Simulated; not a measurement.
# La2B4C4, a composed functional: a self-consistent calculation at fixed positions

Program: an electronic-structure code (development build), plane waves with its own PAW datasets. The cell is disordered. It was generated, and needn't be a real material.

## Input

Lengths are in Å, energies in eV and positions fractional. Keys for the starting density, mixing and convergence are left out.

```yaml
crystal:
  lattice:
    - [4.413783, -0.570555, -1.27928]
    - [-0.584502, 5.303839, 0.382293]
    - [-0.804614, -0.481649, 5.709401]
  atoms:
    - { symbol: La, position: [0.208378, 0.535923, 0.303302] }
    - { symbol: La, position: [0.621355, 0.839341, 0.95919] }
    - { symbol: B, position: [0.503151, 0.325805, 0.071446] }
    - { symbol: B, position: [0.920561, 0.770157, 0.521153] }
    - { symbol: B, position: [0.334471, 0.28647, 0.713558] }
    - { symbol: B, position: [0.268368, 0.019206, 0.152957] }
    - { symbol: C, position: [0.070841, 0.016831, 0.793276] }
    - { symbol: C, position: [0.910028, 0.289564, 0.801143] }
    - { symbol: C, position: [0.999978, 0.636532, 0.829272] }
    - { symbol: C, position: [0.342623, 0.011588, 0.523742] }
kpoints:
  mp_grid: { grid: [5, 4, 4], shift: [0.0, 0.5, 0.0] }
magnetization:
  spin_polarized: false
scf:
  occupations: { method: fermi_dirac, width: 0.1294 }
  lower_state_search: "off"
hamiltonian:
  pseudopotentials: { kind: paw }
  xc: { exchange: { slater: 0.48, rpbe: 0.52 }, correlation: lda }
basis:
  ecutwfc: 420
```

## Result

- Free energy: -14021.0629 eV per cell, -1402.1063 eV per atom (its zero depends on the PAW datasets)
- Energy extrapolated to zero smearing: -14020.9442 eV per cell
- Valence electrons: 50
- k-points at the start of the run: 40
- Spin: not polarised

Electrons near each atom are the smooth valence density's integral over a sphere (radii in Å: La 1.40, B 1.15, C 1.06). The spheres may overlap, only waves up to 11 Å⁻¹ are summed, and the values aren't ionic charges.

| Atom | Electrons |
|---|---|
| La 1 | 8.39 |
| La 2 | 8.45 |
| B 3 | 2.69 |
| B 4 | 2.68 |
| B 5 | 2.81 |
| B 6 | 2.74 |
| C 7 | 3.78 |
| C 8 | 3.45 |
| C 9 | 3.66 |
| C 10 | 3.49 |

Long-wave Fourier components of the smooth valence density, as its integral over the cell times exp(-iG·r), in electrons:

| h k l | d, Å | Re | Im |
|---|---|---|---|
| 0 0 1 | 5.286 | 5.77 | 4.17 |
| 0 1 0 | 5.156 | 1.21 | 4.58 |
| 1 0 -1 | 4.162 | 3.08 | 2.17 |
| 1 0 0 | 4.101 | 2.01 | -6.47 |
| 0 1 -1 | 3.903 | 0.18 | -3.83 |
| 1 -1 0 | 3.730 | -0.59 | 1.31 |
| 1 -1 -1 | 3.583 | -1.17 | 1.46 |
| 0 1 1 | 3.510 | 2.85 | 6.18 |
| 1 1 -1 | 2.977 | -5.43 | -0.93 |
| 1 1 0 | 2.860 | -5.02 | 1.60 |
| 1 0 -2 | 2.800 | -5.94 | 0.37 |
| 1 0 1 | 2.744 | -5.25 | 8.05 |
| 1 -1 1 | 2.697 | 3.00 | 4.41 |
| 0 0 2 | 2.643 | -1.61 | 4.28 |

This state isn't known to be the ground state.
